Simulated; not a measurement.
# Ba2WP6Fe, PBE: a self-consistent calculation at fixed positions

Program: an electronic-structure code (development build), plane waves with its own PAW datasets. The cell is a known structure type with other elements put in, then strained and with its atoms displaced. It was generated, and needn't be a real material.

## Input

Lengths are in Å, energies in eV and positions fractional. Keys for the starting density, mixing and convergence are left out.

```yaml
crystal:
  lattice:
    - [-0.002232, 4.544683, 4.540951]
    - [4.553459, -0.016512, 4.555231]
    - [4.548704, 4.554209, -0.011757]
  atoms:
    - { symbol: Ba, position: [0.242157, 0.249358, 0.259798] }
    - { symbol: Ba, position: [0.752231, 0.75077, 0.755406] }
    - { symbol: W, position: [0.998283, 0.993764, 0.998194] }
    - { symbol: P, position: [0.75982, 0.225612, 0.230536] }
    - { symbol: P, position: [0.237648, 0.767379, 0.224805] }
    - { symbol: P, position: [0.22939, 0.772662, 0.765645] }
    - { symbol: P, position: [0.771379, 0.239005, 0.768086] }
    - { symbol: P, position: [0.235412, 0.215713, 0.775817] }
    - { symbol: P, position: [0.76226, 0.769418, 0.233573] }
    - { symbol: Fe, position: [0.495309, 0.506947, 0.492969] }
kpoints:
  mp_grid: { grid: [4, 4, 4], shift: [0.0, 0.5, 0.0] }
magnetization:
  spin_polarized: false
scf:
  occupations: { method: fermi_dirac }
  lower_state_search: "off"
hamiltonian:
  pseudopotentials: { kind: paw }
  xc: pbe
total_charge: 1
basis:
  ecutwfc: 420
```

## Result

- Free energy: -31306.1248 eV per cell, -3130.6125 eV per atom (its zero depends on the PAW datasets)
- Energy extrapolated to zero smearing: -31306.0353 eV per cell
- Valence electrons: 79
- k-points at the start of the run: 32
- Spin: not polarised

Electrons near each atom are the smooth valence density's integral over a sphere (radii in Å: Ba 1.40, W 1.40, P 1.39, Fe 1.40). The spheres may overlap, only waves up to 11 Å⁻¹ are summed, and the values aren't ionic charges.

| Atom | Electrons |
|---|---|
| Ba 1 | 7.41 |
| Ba 2 | 7.41 |
| W 3 | 14.32 |
| P 4 | 4.81 |
| P 5 | 4.82 |
| P 6 | 4.94 |
| P 7 | 4.87 |
| P 8 | 4.86 |
| P 9 | 4.87 |
| Fe 10 | 15.64 |

Long-wave Fourier components of the smooth valence density, as its integral over the cell times exp(-iG·r), in electrons:

| h k l | d, Å | Re | Im |
|---|---|---|---|
| 0 1 0 | 5.273 | -0.01 | 1.11 |
| 0 0 1 | 5.266 | -0.44 | -0.49 |
| 1 0 0 | 5.251 | -0.49 | -0.28 |
| 1 1 1 | 5.247 | -0.20 | 0.33 |
| 1 0 1 | 4.558 | 18.6 | 1.80 |
| 1 1 0 | 4.554 | 18.7 | -0.27 |
| 0 1 1 | 4.552 | 18.7 | 1.15 |
| 0 1 -1 | 3.231 | 23.8 | -0.63 |
| 1 -1 0 | 3.223 | 23.7 | 0.55 |
| 1 2 1 | 3.220 | 23.8 | -0.28 |
| 1 0 -1 | 3.219 | 23.7 | -0.12 |
| 1 1 2 | 3.218 | 23.8 | 0.62 |
| 2 1 1 | 3.212 | 23.6 | 1.62 |
| 1 -1 1 | 2.753 | -3.93 | -1.44 |

This state isn't known to be the ground state.
